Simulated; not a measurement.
# Ge8Se8, PBE: a self-consistent calculation at fixed positions

Program: an electronic-structure code (development build), plane waves with its own PAW datasets. The cell is strained, with displaced atoms. It was generated, and needn't be a real material.

## Input

Lengths are in Å, energies in eV and positions fractional. Keys for the starting density, mixing and convergence are left out.

```yaml
crystal:
  lattice:
    - [4.367928, 0.039648, 0.027994]
    - [0.069158, 7.78236, 0.026943]
    - [0.068963, 0.038052, 10.80091]
  atoms:
    - { symbol: Ge, position: [0.094939, 0.149659, 0.881078] }
    - { symbol: Ge, position: [0.105296, 0.653627, 0.905044] }
    - { symbol: Ge, position: [0.384477, 0.067021, 0.377272] }
    - { symbol: Ge, position: [0.433016, 0.630838, 0.377394] }
    - { symbol: Ge, position: [0.638514, 0.402993, 0.620828] }
    - { symbol: Ge, position: [0.660146, 0.875373, 0.64059] }
    - { symbol: Ge, position: [0.815993, 0.389066, 0.108892] }
    - { symbol: Ge, position: [0.844094, 0.874043, 0.12411] }
    - { symbol: Se, position: [0.54734, 0.096261, 0.133109] }
    - { symbol: Se, position: [0.443989, 0.638636, 0.154565] }
    - { symbol: Se, position: [0.998539, 0.161749, 0.630612] }
    - { symbol: Se, position: [0.03294, 0.631608, 0.629996] }
    - { symbol: Se, position: [0.07222, 0.353633, 0.359548] }
    - { symbol: Se, position: [0.007581, 0.874306, 0.34043] }
    - { symbol: Se, position: [0.510742, 0.361907, 0.855383] }
    - { symbol: Se, position: [0.454231, 0.872344, 0.836977] }
kpoints:
  mp_grid: { grid: [4, 3, 2], shift: [0.5, 0.0, 0.5] }
magnetization:
  spin_polarized: false
scf:
  occupations: { method: fermi_dirac }
  lower_state_search: "off"
hamiltonian:
  pseudopotentials: { kind: paw }
  xc: pbe
basis:
  ecutwfc: 420
```

## Result

- Free energy: -78112.7732 eV per cell, -4882.0483 eV per atom (its zero depends on the PAW datasets)
- Energy extrapolated to zero smearing: -78112.7625 eV per cell
- Valence electrons: 240
- k-points at the start of the run: 12
- Spin: not polarised

Electrons near each atom are the smooth valence density's integral over a sphere (radii in Å: Ge 1.40, Se 1.40). The spheres may overlap, only waves up to 11 Å⁻¹ are summed, and the values aren't ionic charges.

| Atom | Electrons |
|---|---|
| Ge 1 | 12.61 |
| Ge 2 | 12.56 |
| Ge 3 | 12.77 |
| Ge 4 | 12.68 |
| Ge 5 | 12.78 |
| Ge 6 | 12.86 |
| Ge 7 | 12.56 |
| Ge 8 | 13.13 |
| Se 9 | 15.25 |
| Se 10 | 15.11 |
| Se 11 | 14.98 |
| Se 12 | 15.02 |
| Se 13 | 14.90 |
| Se 14 | 15.20 |
| Se 15 | 15.01 |
| Se 16 | 15.17 |

Long-wave Fourier components of the smooth valence density, as its integral over the cell times exp(-iG·r), in electrons:

| h k l | d, Å | Re | Im |
|---|---|---|---|
| 0 0 1 | 10.800 | 0.69 | -1.56 |
| 0 1 0 | 7.781 | 3.62 | 6.27 |
| 0 1 1 | 6.334 | 8.95 | -4.54 |
| 0 1 -1 | 6.293 | -5.12 | 4.79 |
| 0 0 2 | 5.400 | -19.6 | -2.91 |
| 0 1 2 | 4.451 | -5.16 | -2.10 |
| 0 1 -2 | 4.422 | -10.7 | -11.6 |
| 1 0 0 | 4.367 | -2.66 | 0.18 |
| 1 0 1 | 4.067 | -18.2 | 9.37 |
| 1 0 -1 | 4.031 | -14.4 | 0.43 |
| 0 2 0 | 3.891 | -5.29 | 4.99 |
| 1 1 0 | 3.838 | 5.59 | -3.09 |
| 1 -1 0 | 3.780 | -5.66 | 8.19 |
| 0 2 1 | 3.668 | -8.02 | -12.3 |

This state isn't known to be the ground state.
